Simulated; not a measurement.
# Gd2Sb2, PBEsol +U: a self-consistent calculation at fixed positions

Program: an electronic-structure code (development build), plane waves with its own PAW datasets. The cell is a known structure type with other elements put in, at an estimated volume. It was generated, and needn't be a real material.

## Input

Lengths are in Å, energies in eV and positions fractional. Keys for the starting density, mixing and convergence are left out.

```yaml
crystal:
  lattice:
    - [6.27622295, 3.13811147, 3.13811147]
    - [3.13811147, 6.27622295, 3.13811147]
    - [3.13811147, 3.13811147, 6.27622295]
  atoms:
    - { symbol: Gd, position: [0.0, 0.0, 0.0], spin: 7.0 }
    - { symbol: Gd, position: [0.5, 0.5, 0.5], spin: -7.0 }
    - { symbol: Sb, position: [0.25, 0.25, 0.25] }
    - { symbol: Sb, position: [0.75, 0.75, 0.75] }
kpoints:
  mp_grid: { grid: [5, 5, 5], shift: [0.0, 0.0, 0.0] }
magnetization:
  spin_polarized: true
scf:
  occupations: { method: gaussian, width: 0.0647 }
hamiltonian:
  pseudopotentials: { kind: paw }
  xc: pbesol
  hubbard:
    projectors: all-electron-ortho-atomic
    sites: [{ species: Gd, l: f, u_eff: 6.8 }]
basis:
  ecutwfc: 420
```

## Result

- Free energy: -31276.4030 eV per cell, -7819.1008 eV per atom (its zero depends on the PAW datasets)
- Energy extrapolated to zero smearing: -31276.4025 eV per cell
- Valence electrons: 66
- k-points at the start of the run: 19
- Spin: collinear
- Total spin moment of the cell: about 0.0 μB

Electrons near each atom are the smooth valence density's integral over a sphere (radii in Å: Gd 1.40, Sb 1.40). The spheres may overlap, only waves up to 11 Å⁻¹ are summed, and the values aren't ionic charges. The spin moments are the program's own, from other spheres that don't overlap.

| Atom | Electrons | Spin moment, μB |
|---|---|---|
| Gd 1 | 15.62 | 7.10 |
| Gd 2 | 15.62 | -7.10 |
| Sb 3 | 13.28 | 0.00 |
| Sb 4 | 13.28 | 0.00 |

Long-wave Fourier components of the smooth valence density, as its integral over the cell times exp(-iG·r), in electrons:

| h k l | d, Å | Re | Im |
|---|---|---|---|
| 1 1 0 | 3.624 | 3.25 | 0.00 |
| 0 1 1 | 3.624 | 3.25 | 0.00 |
| 1 0 1 | 3.624 | 3.25 | 0.00 |
| 2 2 2 | 3.624 | 3.26 | 0.00 |
| 1 2 1 | 3.138 | 39.9 | 0.00 |
| 2 1 1 | 3.138 | 39.9 | 0.00 |
| 1 1 2 | 3.138 | 39.9 | 0.00 |
| 0 1 -1 | 2.219 | 28.2 | 0.00 |
| 1 0 -1 | 2.219 | 28.2 | 0.00 |
| 1 -1 0 | 2.219 | 28.2 | 0.00 |
| 3 3 2 | 2.219 | 28.2 | 0.00 |
| 2 3 3 | 2.219 | 28.2 | 0.00 |
| 3 2 3 | 2.219 | 28.2 | 0.00 |
| 0 2 0 | 1.892 | 1.14 | 0.00 |

This state isn't known to be the ground state.
